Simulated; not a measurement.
# I2Cs2O2, a composed functional: a self-consistent calculation at fixed positions

Program: an electronic-structure code (development build), plane waves with its own PAW datasets. The cell is a known structure type with other elements put in, at an estimated volume. It was generated, and needn't be a real material.

## Input

Lengths are in Å, energies in eV and positions fractional. Keys for the starting density, mixing and convergence are left out.

```yaml
crystal:
  lattice:
    - [4.271334, 0.0, 0.0]
    - [0.0, 4.271334, 0.0]
    - [0.0, 0.0, 9.801385]
  atoms:
    - { symbol: I, position: [0.25, 0.25, 0.649] }
    - { symbol: I, position: [0.75, 0.75, 0.351] }
    - { symbol: Cs, position: [0.25, 0.25, 0.206] }
    - { symbol: Cs, position: [0.75, 0.75, 0.794] }
    - { symbol: O, position: [0.75, 0.25, 0.0] }
    - { symbol: O, position: [0.25, 0.75, 0.0] }
kpoints:
  mp_grid: { grid: [3, 3, 1], shift: [0, 0, 0] }
magnetization:
  spin_polarized: false
scf:
  occupations: { method: fermi_dirac, width: 0.0343 }
hamiltonian:
  pseudopotentials: { kind: paw }
  xc:
    exchange: pbe
    correlation: pbe
    exx: [{ coeff: 0.191, omega: 0.676 }, { coeff: 0.124 }]
basis:
  ecutwfc: 420
```

## Result

The hybrid ran on the mesh above. Its free energy and density were then corrected to a 4×4×2 mesh, by adding the change that a PBE run showed between the two meshes.

- Free energy: -27506.1041 eV per cell, -4584.3507 eV per atom (its zero depends on the PAW datasets)
- Valence electrons: 64
- k-points at the start of the run: 3
- Spin: not polarised

Electrons near each atom are the smooth valence density's integral over a sphere (radii in Å: I 1.40, Cs 1.40, O 0.95). The spheres may overlap, only waves up to 11 Å⁻¹ are summed, and the values aren't ionic charges.

| Atom | Electrons |
|---|---|
| I 1 | 15.05 |
| I 2 | 15.05 |
| Cs 3 | 6.75 |
| Cs 4 | 6.75 |
| O 5 | 5.22 |
| O 6 | 5.22 |

Long-wave Fourier components of the smooth valence density, as its integral over the cell times exp(-iG·r), in electrons:

| h k l | d, Å | Re | Im |
|---|---|---|---|
| 0 0 1 | 9.801 | -2.90 | 0.00 |
| 0 0 2 | 4.901 | -7.07 | 0.00 |
| 0 1 1 | 3.916 | 10.9 | 0.00 |
| 0 1 -1 | 3.916 | -10.9 | 0.00 |
| 1 0 1 | 3.916 | 10.9 | 0.00 |
| 1 0 -1 | 3.916 | -10.9 | 0.00 |
| 0 0 3 | 3.267 | 24.6 | 0.00 |
| 0 1 2 | 3.220 | -24.0 | 0.00 |
| 0 1 -2 | 3.220 | 24.0 | 0.00 |
| 1 0 2 | 3.220 | -24.0 | 0.00 |
| 1 0 -2 | 3.220 | 24.0 | 0.00 |
| 1 1 0 | 3.020 | -17.5 | 0.00 |
| 1 -1 0 | 3.020 | 17.5 | 0.00 |
| 1 1 1 | 2.886 | 18.5 | 0.00 |

This state isn't known to be the ground state.
